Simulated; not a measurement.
# YRh3B, r2SCAN: a self-consistent calculation at fixed positions

Program: an electronic-structure code (development build), plane waves with its own PAW datasets. The cell is a slab in vacuum. It was generated, and needn't be a real material.

## Input

Lengths are in Å, energies in eV and positions fractional. Keys for the starting density, mixing and convergence are left out.

```yaml
crystal:
  lattice:
    - [4.072357, 0.0, 0.0]
    - [0.086352, 4.0773, 0.0]
    - [0.0, 0.0, 19.20783643]
  atoms:
    - { symbol: "Y", position: [0.970459, 0.958798, 0.55747228] }
    - { symbol: Rh, position: [0.504331, 0.006416, 0.4474355], spin: 1.0 }
    - { symbol: Rh, position: [0.49631, 0.476684, 0.55277515], spin: 1.0 }
    - { symbol: Rh, position: [0.995233, 0.487115, 0.44252772], spin: 1.0 }
    - { symbol: B, position: [0.499265, 0.492492, 0.44424898] }
kpoints:
  mp_grid: { grid: [5, 5, 1], shift: [0.5, 0.5, 0.0] }
magnetization:
  spin_polarized: true
scf:
  occupations: { method: fermi_dirac, width: 0.0614 }
hamiltonian:
  pseudopotentials: { kind: paw }
  xc: r2scan
efield:
  axis: 3
  dipole_correction: true
basis:
  ecutwfc: 500
```

## Result

- Free energy: -23261.4255 eV per cell, -4652.2851 eV per atom (its zero depends on the PAW datasets)
- Energy extrapolated to zero smearing: -23261.4047 eV per cell
- Valence electrons: 65
- k-points at the start of the run: 13
- Spin: collinear
- Total spin moment of the cell: about 0.6 μB

Electrons near each atom are the smooth valence density's integral over a sphere (radii in Å: Y 1.40, Rh 1.40, B 1.15). The spheres may overlap, only waves up to 11 Å⁻¹ are summed, and the values aren't ionic charges. The spin moments are the program's own, from other spheres that don't overlap.

| Atom | Electrons | Spin moment, μB |
|---|---|---|
| Y 1 | 8.90 | -0.03 |
| Rh 2 | 16.46 | 0.20 |
| Rh 3 | 16.36 | 0.12 |
| Rh 4 | 16.42 | 0.23 |
| B 5 | 3.39 | -0.02 |

Long-wave Fourier components of the smooth valence density, as its integral over the cell times exp(-iG·r), in electrons:

| h k l | d, Å | Re | Im |
|---|---|---|---|
| 0 0 1 | 19.208 | -60.3 | -3.16 |
| 0 0 2 | 9.604 | 47.4 | 5.86 |
| 0 0 3 | 6.403 | -29.4 | -7.64 |
| 0 0 4 | 4.802 | 10.3 | 8.20 |
| 0 1 0 | 4.077 | -8.18 | -1.83 |
| 1 0 0 | 4.071 | -8.25 | 1.74 |
| 0 1 1 | 3.988 | 7.01 | 0.82 |
| 0 1 -1 | 3.988 | 8.12 | 2.62 |
| 1 0 1 | 3.983 | 7.80 | -3.24 |
| 1 0 -1 | 3.983 | 7.99 | 0.02 |
| 0 0 5 | 3.842 | 6.70 | -7.51 |
| 0 1 2 | 3.753 | -4.87 | 0.44 |
| 0 1 -2 | 3.753 | -6.86 | -3.26 |
| 1 0 2 | 3.748 | -6.72 | 4.26 |

This state isn't known to be the ground state.
